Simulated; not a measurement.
# Pt2Cu2As2Br3, PBEsol: a self-consistent calculation at fixed positions

Program: an electronic-structure code (development build), plane waves with its own PAW datasets. The cell is a crystal's, with a point defect. It was generated, and needn't be a real material.

## Input

Lengths are in Å, energies in eV and positions fractional. Keys for the starting density, mixing and convergence are left out.

```yaml
crystal:
  lattice:
    - [-6.209857, -0.016385, -0.011356]
    - [0.007289, -0.030696, 3.929101]
    - [0.02587, 8.187767, 1.899677]
  atoms:
    - { symbol: Pt, position: [0.75626, 0.860349, 0.364126] }
    - { symbol: Pt, position: [0.246846, 0.244229, 0.638758] }
    - { symbol: Cu, position: [0.757576, 0.596866, 0.909237] }
    - { symbol: Cu, position: [0.250532, 0.501646, 0.090745] }
    - { symbol: As, position: [0.141381, 0.821065, 0.453535] }
    - { symbol: As, position: [0.638459, 0.294537, 0.538859] }
    - { symbol: Br, position: [0.352475, 0.631771, 0.833795] }
    - { symbol: Br, position: [0.850739, 0.469761, 0.1722] }
    - { symbol: Br, position: [0.34606, 0.931625, 0.227361] }
kpoints:
  mp_grid: { grid: [3, 5, 3], shift: [0.5, 0.0, 0.5] }
magnetization:
  spin_polarized: false
scf:
  occupations: { method: methfessel_paxton, width: 0.0755 }
  lower_state_search: "off"
hamiltonian:
  pseudopotentials: { kind: paw }
  xc: pbesol
total_charge: 2
basis:
  ecutwfc: 420
```

## Result

- Free energy: -55797.6588 eV per cell, -6199.7399 eV per atom (its zero depends on the PAW datasets)
- Energy extrapolated to zero smearing: -55797.6585 eV per cell
- Valence electrons: 123
- k-points at the start of the run: 23
- Spin: not polarised

Electrons near each atom are the smooth valence density's integral over a sphere (radii in Å: Pt 1.40, Cu 1.40, As 1.40, Br 1.40). The spheres may overlap, only waves up to 11 Å⁻¹ are summed, and the values aren't ionic charges.

| Atom | Electrons |
|---|---|
| Pt 1 | 16.94 |
| Pt 2 | 16.81 |
| Cu 3 | 18.13 |
| Cu 4 | 18.70 |
| As 5 | 14.08 |
| As 6 | 13.77 |
| Br 7 | 6.17 |
| Br 8 | 6.19 |
| Br 9 | 6.24 |

Long-wave Fourier components of the smooth valence density, as its integral over the cell times exp(-iG·r), in electrons:

| h k l | d, Å | Re | Im |
|---|---|---|---|
| 0 0 1 | 8.202 | -11.2 | -6.61 |
| 1 0 0 | 6.210 | -1.69 | -4.71 |
| 1 0 -1 | 4.964 | -2.03 | 5.52 |
| 1 0 1 | 4.938 | 1.65 | -7.33 |
| 0 0 2 | 4.101 | 21.3 | -0.11 |
| 0 1 0 | 3.834 | -21.5 | 9.34 |
| 0 1 1 | 3.807 | -17.8 | 2.85 |
| 1 0 -2 | 3.431 | 40.8 | -1.79 |
| 1 0 2 | 3.414 | -37.7 | 8.23 |
| 1 -1 0 | 3.266 | 12.9 | -9.62 |
| 1 1 0 | 3.259 | -8.19 | 11.3 |
| 1 -1 -1 | 3.253 | -12.3 | 4.85 |
| 1 1 1 | 3.239 | 2.21 | -13.7 |
| 0 1 -1 | 3.215 | -46.4 | 18.3 |

This state isn't known to be the ground state.
